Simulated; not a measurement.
# OPH3, PBE: a self-consistent calculation at fixed positions

Program: an electronic-structure code (development build), plane waves with its own PAW datasets. The system is an isolated atom, molecule or cluster in a periodic box.

## Input

Lengths are in Å, energies in eV and positions fractional. Keys for the starting density, mixing and convergence are left out.

```yaml
crystal:
  lattice:
    - [9.232701, 0.0, 0.0]
    - [0.0, 9.587154, 0.0]
    - [0.0, 0.0, 10.279714]
  atoms:
    - { symbol: O, position: [0.490991134, 0.592493741, 0.604658345] }
    - { symbol: P, position: [0.576849162, 0.54715782, 0.458322553] }
    - { symbol: H, position: [0.423150838, 0.51998483, 0.61994805] }
    - { symbol: H, position: [0.567369423, 0.407506259, 0.472125983] }
    - { symbol: H, position: [0.457039283, 0.566492482, 0.38005195] }
kpoints:
  mp_grid: { grid: [1, 1, 1], shift: [0.0, 0.0, 0.0] }
magnetization:
  spin_polarized: false
scf:
  occupations: { method: cold, width: 0.0485 }
  lower_state_search: "off"
hamiltonian:
  pseudopotentials: { kind: paw }
  xc: pbe
basis:
  ecutwfc: 420
```

## Result

- Free energy: -1370.1257 eV per cell, -274.0251 eV per atom (its zero depends on the PAW datasets)
- Energy extrapolated to zero smearing: -1370.1257 eV per cell
- Valence electrons: 14
- k-points at the start of the run: 1
- Spin: not polarised

Electrons near each atom are the smooth valence density's integral over a sphere (radii in Å: O 0.95, P 1.39, H 0.66). The spheres may overlap, only waves up to 11 Å⁻¹ are summed, and the values aren't ionic charges.

| Atom | Electrons |
|---|---|
| O 1 | 5.87 |
| P 2 | 5.36 |
| H 3 | 1.11 |
| H 4 | 0.81 |
| H 5 | 0.78 |

Long-wave Fourier components of the smooth valence density, as its integral over the cell times exp(-iG·r), in electrons:

| h k l | d, Å | Re | Im |
|---|---|---|---|
| 0 0 1 | 10.280 | -11.4 | 2.27 |
| 0 1 0 | 9.587 | -11.7 | 4.68 |
| 1 0 0 | 9.233 | -12.4 | 1.55 |
| 0 1 1 | 7.011 | 7.93 | -5.37 |
| 0 1 -1 | 7.011 | 11.1 | -1.82 |
| 1 0 1 | 6.869 | 10.8 | -3.92 |
| 1 0 -1 | 6.869 | 9.15 | 0.86 |
| 1 1 0 | 6.650 | 10.3 | -5.54 |
| 1 -1 0 | 6.650 | 10.4 | 2.94 |
| 1 1 1 | 5.584 | -7.38 | 6.62 |
| 1 1 -1 | 5.584 | -9.19 | 2.44 |
| 1 -1 1 | 5.584 | -10.7 | -0.28 |
| 1 -1 -1 | 5.584 | -6.14 | -3.62 |
| 0 0 2 | 5.140 | 5.28 | -3.11 |

This state isn't known to be the ground state.
